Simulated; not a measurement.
# O12Sr4CuTe2, LDA: a self-consistent calculation at fixed positions

Program: an electronic-structure code (development build), plane waves with its own PAW datasets. The cell is a crystal's, with a point defect. It was generated, and needn't be a real material.

## Input

Lengths are in Å, energies in eV and positions fractional. Keys for the starting density, mixing and convergence are left out.

```yaml
crystal:
  lattice:
    - [-2.726727, 8.241944, 4.286424]
    - [5.512351, 0.015281, 0.008373]
    - [2.757289, 2.766541, -4.303818]
  atoms:
    - { symbol: O, position: [0.098848, 0.319143, 0.098547] }
    - { symbol: O, position: [0.59633, 0.279611, 0.619078] }
    - { symbol: O, position: [0.13276, 0.796281, 0.141303] }
    - { symbol: O, position: [0.653428, 0.794211, 0.678513] }
    - { symbol: O, position: [0.385465, 0.707687, 0.425999] }
    - { symbol: O, position: [0.894695, 0.726733, 0.851657] }
    - { symbol: O, position: [0.354142, 0.217291, 0.316105] }
    - { symbol: O, position: [0.860213, 0.199726, 0.847903] }
    - { symbol: O, position: [0.127594, 0.230218, 0.597423] }
    - { symbol: O, position: [0.637786, 0.305236, 0.08588] }
    - { symbol: O, position: [0.368575, 0.727442, 0.898605] }
    - { symbol: O, position: [0.867146, 0.727371, 0.413372] }
    - { symbol: Sr, position: [0.363937, 0.269979, 0.870326] }
    - { symbol: Sr, position: [0.886401, 0.299746, 0.358109] }
    - { symbol: Sr, position: [0.122391, 0.753143, 0.607058] }
    - { symbol: Sr, position: [0.620115, 0.71535, 0.123784] }
    - { symbol: Cu, position: [0.990028, 0.998971, 0.979717] }
    - { symbol: Te, position: [0.246411, 0.492009, 0.251202] }
    - { symbol: Te, position: [0.740419, 0.505126, 0.72893] }
kpoints:
  mp_grid: { grid: [2, 4, 4], shift: [0.0, 0.5, 0.0] }
magnetization:
  spin_polarized: false
scf:
  occupations: { method: fermi_dirac, width: 0.1486 }
  lower_state_search: "off"
hamiltonian:
  pseudopotentials: { kind: paw }
  xc: lda
basis:
  ecutwfc: 420
```

## Result

- Free energy: -40652.3320 eV per cell, -2139.5964 eV per atom (its zero depends on the PAW datasets)
- Energy extrapolated to zero smearing: -40651.9360 eV per cell
- Valence electrons: 163
- k-points at the start of the run: 16
- Spin: not polarised

Electrons near each atom are the smooth valence density's integral over a sphere (radii in Å: O 0.95, Sr 1.40, Cu 1.40, Te 1.40). The spheres may overlap, only waves up to 11 Å⁻¹ are summed, and the values aren't ionic charges.

| Atom | Electrons |
|---|---|
| O 1 | 5.68 |
| O 2 | 5.60 |
| O 3 | 5.62 |
| O 4 | 5.60 |
| O 5 | 5.47 |
| O 6 | 5.65 |
| O 7 | 5.58 |
| O 8 | 5.63 |
| O 9 | 5.64 |
| O 10 | 5.59 |
| O 11 | 5.54 |
| O 12 | 5.68 |
| Sr 13 | 8.05 |
| Sr 14 | 8.04 |
| Sr 15 | 8.04 |
| Sr 16 | 8.06 |
| Cu 17 | 19.08 |
| Te 18 | 14.87 |
| Te 19 | 15.22 |

Long-wave Fourier components of the smooth valence density, as its integral over the cell times exp(-iG·r), in electrons:

| h k l | d, Å | Re | Im |
|---|---|---|---|
| 1 0 0 | 9.261 | 19.6 | 0.40 |
| 0 0 1 | 5.095 | 15.7 | 4.52 |
| 0 1 1 | 4.747 | 13.0 | 4.07 |
| 1 -1 0 | 4.734 | 20.9 | -1.34 |
| 0 1 0 | 4.648 | -14.2 | 0.62 |
| 1 0 1 | 4.644 | -13.8 | 0.54 |
| 1 -1 -1 | 4.636 | -3.98 | -0.69 |
| 2 0 0 | 4.630 | -7.96 | 0.47 |
| 1 0 -1 | 4.304 | 34.8 | 0.12 |
| 1 1 1 | 3.906 | 30.0 | 6.02 |
| 2 -1 0 | 3.884 | 31.4 | 3.17 |
| 1 1 0 | 3.746 | 15.8 | -0.39 |
| 2 -1 -1 | 3.727 | 11.3 | -0.83 |
| 2 0 1 | 3.591 | 15.6 | 1.56 |

This state isn't known to be the ground state.
